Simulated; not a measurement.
# YbZn5, a composed functional: a self-consistent calculation at fixed positions

Program: an electronic-structure code (development build), plane waves with its own PAW datasets. The cell is a known structure type with other elements put in, then strained and with its atoms displaced. It was generated, and needn't be a real material.

## Input

Lengths are in Å, energies in eV and positions fractional. Keys for the starting density, mixing and convergence are left out.

```yaml
crystal:
  lattice:
    - [2.605615, 4.306141, 0.086277]
    - [-2.517129, 4.255053, 0.0427]
    - [0.035866, 0.061288, 4.07002]
  atoms:
    - { symbol: Yb, position: [0.05587, 0.960237, 0.961091] }
    - { symbol: Zn, position: [0.315036, 0.348801, 0.960985] }
    - { symbol: Zn, position: [0.694409, 0.715839, 0.015568] }
    - { symbol: Zn, position: [0.501908, 0.47244, 0.453258] }
    - { symbol: Zn, position: [0.514334, 0.991211, 0.553386] }
    - { symbol: Zn, position: [0.025774, 0.447263, 0.51446] }
kpoints:
  mp_grid: { grid: [2, 3, 3], shift: [0, 0, 0] }
magnetization:
  spin_polarized: false
scf:
  occupations: { method: fermi_dirac }
hamiltonian:
  pseudopotentials: { kind: paw }
  xc:
    exchange: pbe
    correlation: pbe
    exx: { coeff: 0.118, omega: 0.134 }
basis:
  ecutwfc: 420
```

## Result

The hybrid ran on the mesh above. Its free energy and density were then corrected to a 4×4×5 mesh, by adding the change that a PBE run showed between the two meshes.

- Free energy: -30388.5521 eV per cell, -5064.7587 eV per atom (its zero depends on the PAW datasets)
- Valence electrons: 84
- k-points at the start of the run: 10
- Spin: not polarised

Electrons near each atom are the smooth valence density's integral over a sphere (radii in Å: Yb 1.40, Zn 1.40). The spheres may overlap, only waves up to 11 Å⁻¹ are summed, and the values aren't ionic charges.

| Atom | Electrons |
|---|---|
| Yb 1 | 22.25 |
| Zn 2 | 11.85 |
| Zn 3 | 11.71 |
| Zn 4 | 11.67 |
| Zn 5 | 11.82 |
| Zn 6 | 11.74 |

Long-wave Fourier components of the smooth valence density, as its integral over the cell times exp(-iG·r), in electrons:

| h k l | d, Å | Re | Im |
|---|---|---|---|
| 1 0 0 | 4.434 | 1.00 | -7.19 |
| 0 1 0 | 4.356 | 1.79 | 2.08 |
| 1 1 0 | 4.279 | -3.94 | 1.49 |
| 0 0 1 | 4.068 | 9.45 | 7.34 |
| 1 0 1 | 3.043 | 20.7 | -0.96 |
| 1 1 1 | 2.993 | 11.5 | -1.59 |
| 0 1 1 | 2.975 | 17.9 | 16.5 |
| 0 1 -1 | 2.972 | 15.6 | 1.92 |
| 1 0 -1 | 2.954 | 12.5 | -8.15 |
| 1 1 -1 | 2.905 | 13.9 | 3.11 |
| 1 -1 0 | 2.561 | 20.5 | -2.37 |
| 2 1 0 | 2.513 | 19.1 | -12.1 |
| 1 2 0 | 2.471 | 18.9 | -2.85 |
| 2 0 0 | 2.217 | 20.3 | -11.5 |

This state isn't known to be the ground state.
